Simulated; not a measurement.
# Li8Bi8, PBE: a self-consistent calculation at fixed positions

Program: an electronic-structure code (development build), plane waves with its own PAW datasets. The cell is a known structure type with other elements put in, at an estimated volume. It was generated, and needn't be a real material.

## Input

Lengths are in Å, energies in eV and positions fractional. Keys for the starting density, mixing and convergence are left out.

```yaml
crystal:
  lattice:
    - [7.009812, 0.0, 0.0]
    - [-3.504906, 6.07068, 0.0]
    - [0.0, 0.0, 6.859732]
  atoms:
    - { symbol: Li, position: [0.0, 0.0, 0.25] }
    - { symbol: Li, position: [0.0, 0.0, 0.75] }
    - { symbol: Li, position: [0.49, 0.51, 0.25] }
    - { symbol: Li, position: [0.98, 0.49, 0.75] }
    - { symbol: Li, position: [0.49, 0.98, 0.25] }
    - { symbol: Li, position: [0.51, 0.49, 0.75] }
    - { symbol: Li, position: [0.02, 0.51, 0.25] }
    - { symbol: Li, position: [0.51, 0.02, 0.75] }
    - { symbol: Bi, position: [0.3333, 0.6667, 0.5] }
    - { symbol: Bi, position: [0.6666, 0.3333, 0.0] }
    - { symbol: Bi, position: [0.167, 0.833, 0.0] }
    - { symbol: Bi, position: [0.334, 0.167, 0.5] }
    - { symbol: Bi, position: [0.167, 0.334, 0.0] }
    - { symbol: Bi, position: [0.833, 0.167, 0.5] }
    - { symbol: Bi, position: [0.666, 0.833, 0.0] }
    - { symbol: Bi, position: [0.833, 0.666, 0.5] }
kpoints:
  mp_grid: { grid: [3, 3, 3], shift: [0.0, 0.0, 0.5] }
magnetization:
  spin_polarized: false
scf:
  occupations: { method: cold, width: 0.1013 }
  lower_state_search: "off"
hamiltonian:
  pseudopotentials: { kind: paw }
  xc: pbe
basis:
  ecutwfc: 420
```

## Result

- Free energy: -100807.8735 eV per cell, -6300.4921 eV per atom (its zero depends on the PAW datasets)
- Energy extrapolated to zero smearing: -100807.8583 eV per cell
- Valence electrons: 144
- k-points at the start of the run: 10
- Spin: not polarised

Electrons near each atom are the smooth valence density's integral over a sphere (radii in Å: Li 1.40, Bi 1.40). The spheres may overlap, only waves up to 11 Å⁻¹ are summed, and the values aren't ionic charges.

| Atom | Electrons |
|---|---|
| Li 1 | 3.22 |
| Li 2 | 3.22 |
| Li 3 | 3.25 |
| Li 4 | 3.25 |
| Li 5 | 3.25 |
| Li 6 | 3.25 |
| Li 7 | 3.25 |
| Li 8 | 3.25 |
| Bi 9 | 12.98 |
| Bi 10 | 12.98 |
| Bi 11 | 12.97 |
| Bi 12 | 12.97 |
| Bi 13 | 12.97 |
| Bi 14 | 12.97 |
| Bi 15 | 12.97 |
| Bi 16 | 12.97 |

Long-wave Fourier components of the smooth valence density, as its integral over the cell times exp(-iG·r), in electrons:

| h k l | d, Å | Re | Im |
|---|---|---|---|
| 0 1 0 | 6.071 | -0.20 | 0.00 |
| 1 0 0 | 6.071 | -0.21 | 0.00 |
| 1 -1 0 | 6.071 | -0.21 | 0.00 |
| 0 1 1 | 4.546 | 1.18 | 0.09 |
| 0 1 -1 | 4.546 | -1.18 | 0.09 |
| 1 0 1 | 4.546 | -1.18 | -0.09 |
| 1 0 -1 | 4.546 | 1.17 | -0.09 |
| 1 -1 1 | 4.546 | 1.18 | 0.09 |
| 1 -1 -1 | 4.546 | -1.17 | 0.09 |
| 1 1 0 | 3.505 | 0.16 | 0.01 |
| 1 -2 0 | 3.505 | 0.16 | 0.01 |
| 2 -1 0 | 3.505 | 0.16 | 0.01 |
| 0 0 2 | 3.430 | 55.6 | 0.00 |
| 0 2 0 | 3.035 | -17.1 | 0.00 |

This state isn't known to be the ground state.
